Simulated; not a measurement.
# As2Rb2H4O8, a composed functional: a self-consistent calculation at fixed positions

Program: an electronic-structure code (development build), plane waves with its own PAW datasets. The cell is a known structure type with other elements put in, at an estimated volume, with no exact symmetry. It was generated, and needn't be a real material.

## Input

Lengths are in Å, energies in eV and positions fractional. Keys for the starting density, mixing and convergence are left out.

```yaml
crystal:
  lattice:
    - [5.97250507, 0.01148668, 4.3381215]
    - [-0.01226874, 6.08058443, 0.03224634]
    - [-1.596909, 0.02681147, 4.42555589]
  atoms:
    - { symbol: As, position: [0.243495, 0.748535, 0.291126] }
    - { symbol: As, position: [0.758984, 0.252413, 0.703536] }
    - { symbol: Rb, position: [0.257577, 0.247427, 0.79356] }
    - { symbol: Rb, position: [0.735847, 0.741849, 0.210683] }
    - { symbol: H, position: [0.413932, 0.753032, 0.791181] }
    - { symbol: H, position: [0.581615, 0.248, 0.211829] }
    - { symbol: O, position: [0.39889, 0.747752, 0.993136] }
    - { symbol: O, position: [0.60218, 0.251644, 0.993633] }
    - { symbol: O, position: [0.341516, 0.75234, 0.519894] }
    - { symbol: O, position: [0.664509, 0.247672, 0.47593] }
    - { symbol: H, position: [0.00212, 0.499701, 0.492988] }
    - { symbol: H, position: [0.999823, 0.997738, 0.495211] }
    - { symbol: O, position: [0.132446, 0.548806, 0.285196] }
    - { symbol: O, position: [0.871309, 0.049443, 0.708397] }
    - { symbol: O, position: [0.868364, 0.450089, 0.715658] }
    - { symbol: O, position: [0.129196, 0.951304, 0.285344] }
kpoints:
  mp_grid: { grid: [3, 3, 4], shift: [0.0, 0.0, 0.0] }
magnetization:
  spin_polarized: false
scf:
  occupations: { method: cold, width: 0.0296 }
  lower_state_search: "off"
hamiltonian:
  pseudopotentials: { kind: paw }
  xc: { exchange: { b88: 0.66, pbe: 0.34 }, correlation: pbe }
basis:
  ecutwfc: 420
```

## Result

- Free energy: -20876.8249 eV per cell, -1304.8016 eV per atom (its zero depends on the PAW datasets)
- Energy extrapolated to zero smearing: -20876.8249 eV per cell
- Valence electrons: 100
- k-points at the start of the run: 19
- Spin: not polarised

Electrons near each atom are the smooth valence density's integral over a sphere (radii in Å: As 1.40, Rb 1.40, H 0.66, O 0.95). The spheres may overlap, only waves up to 11 Å⁻¹ are summed, and the values aren't ionic charges.

| Atom | Electrons |
|---|---|
| As 1 | 20.65 |
| As 2 | 21.02 |
| Rb 3 | 7.48 |
| Rb 4 | 7.48 |
| H 5 | 1.18 |
| H 6 | 0.99 |
| O 7 | 6.25 |
| O 8 | 6.23 |
| O 9 | 6.20 |
| O 10 | 6.26 |
| H 11 | 0.78 |
| H 12 | 0.82 |
| O 13 | 6.22 |
| O 14 | 6.18 |
| O 15 | 6.23 |
| O 16 | 6.17 |

Long-wave Fourier components of the smooth valence density, as its integral over the cell times exp(-iG·r), in electrons:

| h k l | d, Å | Re | Im |
|---|---|---|---|
| 1 0 0 | 7.090 | 0.87 | 0.08 |
| 0 1 0 | 6.080 | -0.48 | -0.07 |
| 1 -1 0 | 4.616 | -32.8 | 0.21 |
| 1 1 0 | 4.615 | 33.1 | -1.14 |
| 0 0 1 | 4.519 | -9.19 | 0.09 |
| 1 0 1 | 4.407 | -32.9 | -0.64 |
| 0 1 1 | 3.646 | 34.0 | 0.49 |
| 0 1 -1 | 3.608 | -34.7 | 0.04 |
| 1 1 1 | 3.586 | -5.58 | -0.01 |
| 1 -1 1 | 3.550 | 6.05 | -0.54 |
| 2 0 0 | 3.545 | -32.6 | 0.09 |
| 1 0 -1 | 3.405 | 15.6 | -0.68 |
| 2 0 1 | 3.265 | -14.3 | -0.18 |
| 2 -1 0 | 3.063 | 10.1 | -0.33 |

This state isn't known to be the ground state.
